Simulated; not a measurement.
# Ag6K2S4, r2SCAN: a self-consistent calculation at fixed positions

Program: an electronic-structure code (development build), plane waves with its own PAW datasets. The cell is a known structure type with other elements put in, at an estimated volume. It was generated, and needn't be a real material.

## Input

Lengths are in Å, energies in eV and positions fractional. Keys for the starting density, mixing and convergence are left out.

```yaml
crystal:
  lattice:
    - [0.0, 4.271343, 0.0]
    - [8.091584, -2.135672, 0.0]
    - [3.680662, 0.0, -7.699379]
  atoms:
    - { symbol: Ag, position: [0.68846, 0.37692, 0.55987] }
    - { symbol: Ag, position: [0.31154, 0.62308, 0.44013] }
    - { symbol: K, position: [0.13545, 0.2709, 0.9526] }
    - { symbol: K, position: [0.86455, 0.7291, 0.0474] }
    - { symbol: Ag, position: [0.59465, 0.1893, 0.35129] }
    - { symbol: Ag, position: [0.40535, 0.8107, 0.64871] }
    - { symbol: S, position: [0.51514, 0.03028, 0.78714] }
    - { symbol: S, position: [0.48486, 0.96972, 0.21286] }
    - { symbol: S, position: [0.20383, 0.40766, 0.29386] }
    - { symbol: S, position: [0.79617, 0.59234, 0.70614] }
    - { symbol: Ag, position: [0.05605, 0.1121, 0.60162] }
    - { symbol: Ag, position: [0.94395, 0.8879, 0.39838] }
kpoints:
  mp_grid: { grid: [5, 3, 3], shift: [0.0, 0.0, 0.5] }
magnetization:
  spin_polarized: false
scf:
  occupations: { method: fermi_dirac }
  lower_state_search: "off"
hamiltonian:
  pseudopotentials: { kind: paw }
  xc: r2scan
basis:
  ecutwfc: 500
```

## Result

- Free energy: -52337.6135 eV per cell, -4361.4678 eV per atom (its zero depends on the PAW datasets)
- Energy extrapolated to zero smearing: -52337.6110 eV per cell
- Valence electrons: 156
- k-points at the start of the run: 23
- Spin: not polarised

Electrons near each atom are the smooth valence density's integral over a sphere (radii in Å: Ag 1.40, K 1.40, S 1.32). The spheres may overlap, only waves up to 11 Å⁻¹ are summed, and the values aren't ionic charges.

| Atom | Electrons |
|---|---|
| Ag 1 | 18.08 |
| Ag 2 | 18.08 |
| K 3 | 7.82 |
| K 4 | 7.82 |
| Ag 5 | 18.08 |
| Ag 6 | 18.08 |
| S 7 | 5.32 |
| S 8 | 5.32 |
| S 9 | 5.27 |
| S 10 | 5.27 |
| Ag 11 | 18.10 |
| Ag 12 | 18.10 |

Long-wave Fourier components of the smooth valence density, as its integral over the cell times exp(-iG·r), in electrons:

| h k l | d, Å | Re | Im |
|---|---|---|---|
| 0 0 1 | 7.699 | -67.6 | 0.00 |
| 0 1 0 | 7.300 | 14.2 | 0.00 |
| 0 1 1 | 7.021 | -5.72 | 0.00 |
| 0 1 -1 | 4.429 | -0.70 | 0.00 |
| 0 1 2 | 4.243 | -11.5 | 0.00 |
| 1 0 0 | 4.099 | -5.36 | 0.00 |
| 1 -1 0 | 4.099 | -5.36 | 0.00 |
| 0 2 1 | 4.041 | -3.74 | 0.00 |
| 0 0 2 | 3.850 | 18.3 | 0.00 |
| 1 -1 -1 | 3.815 | 12.3 | 0.00 |
| 1 0 1 | 3.815 | 12.3 | 0.00 |
| 0 2 0 | 3.650 | -17.3 | 0.00 |
| 0 2 2 | 3.510 | -1.79 | 0.00 |
| 1 0 -1 | 3.449 | 2.96 | 0.00 |

This state isn't known to be the ground state.
